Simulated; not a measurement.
# YbC, r2SCAN +U: a self-consistent calculation at fixed positions

Program: an electronic-structure code (development build), plane waves with its own PAW datasets. The cell is a known structure type with other elements put in, then strained and with its atoms displaced. It was generated, and needn't be a real material.

## Input

Lengths are in Å, energies in eV and positions fractional. Keys for the starting density, mixing and convergence are left out.

```yaml
crystal:
  lattice:
    - [-0.121389, 2.460655, 2.406202]
    - [2.506731, -0.094371, 2.379184]
    - [2.470537, 2.397443, -0.058177]
  atoms:
    - { symbol: Yb, position: [0.04754, 0.92637, 0.998718], spin: 1.0 }
    - { symbol: C, position: [0.505343, 0.480612, 0.541551] }
kpoints:
  mp_grid: { grid: [6, 6, 6], shift: [0.5, 0.0, 0.5] }
magnetization:
  spin_polarized: true
scf:
  occupations: { method: methfessel_paxton, width: 0.0157 }
hamiltonian:
  pseudopotentials: { kind: paw }
  xc: r2scan
  hubbard:
    projectors: all-electron-ortho-atomic
    sites: [{ species: Yb, l: f, u_eff: 4.75 }]
basis:
  ecutwfc: 500
```

## Result

- Free energy: -14056.5310 eV per cell, -7028.2655 eV per atom (its zero depends on the PAW datasets)
- Energy extrapolated to zero smearing: -14056.5310 eV per cell
- Valence electrons: 28
- k-points at the start of the run: 108
- Spin: collinear
- Total spin moment of the cell: about 1.0 μB

Electrons near each atom are the smooth valence density's integral over a sphere (radii in Å: Yb 1.40, C 1.06). The spheres may overlap, only waves up to 11 Å⁻¹ are summed, and the values aren't ionic charges. The spin moments are the program's own, from other spheres that don't overlap.

| Atom | Electrons | Spin moment, μB |
|---|---|---|
| Yb 1 | 22.10 | 0.99 |
| C 2 | 3.65 | -0.03 |

Eigenvalues of the Hubbard occupation matrices (spin up; spin down):

- Yb 1 4f: 1.00 1.00 1.00 1.00 1.00 1.00 1.00; 0.02 1.00 1.00 1.00 1.00 1.00 1.00

Long-wave Fourier components of the smooth valence density, as its integral over the cell times exp(-iG·r), in electrons:

| h k l | d, Å | Re | Im |
|---|---|---|---|
| 1 0 0 | 2.942 | 13.0 | -4.66 |
| 0 1 0 | 2.901 | 11.9 | 6.84 |
| 0 0 1 | 2.849 | 13.6 | 0.73 |
| 1 1 1 | 2.761 | 13.0 | 3.03 |
| 0 1 1 | 2.544 | 14.9 | 6.28 |
| 1 0 1 | 2.472 | 15.4 | -4.61 |
| 1 1 0 | 2.421 | 15.6 | 2.44 |
| 1 -1 0 | 1.832 | 8.49 | -7.42 |
| 1 0 -1 | 1.785 | 10.5 | -2.91 |
| 0 1 -1 | 1.742 | 9.55 | 4.61 |
| 1 2 1 | 1.724 | 8.57 | 5.73 |
| 1 1 2 | 1.720 | 10.2 | 1.42 |
| 2 1 1 | 1.717 | 10.3 | -1.36 |
| 1 -1 -1 | 1.564 | 5.63 | -5.95 |

This state isn't known to be the ground state.
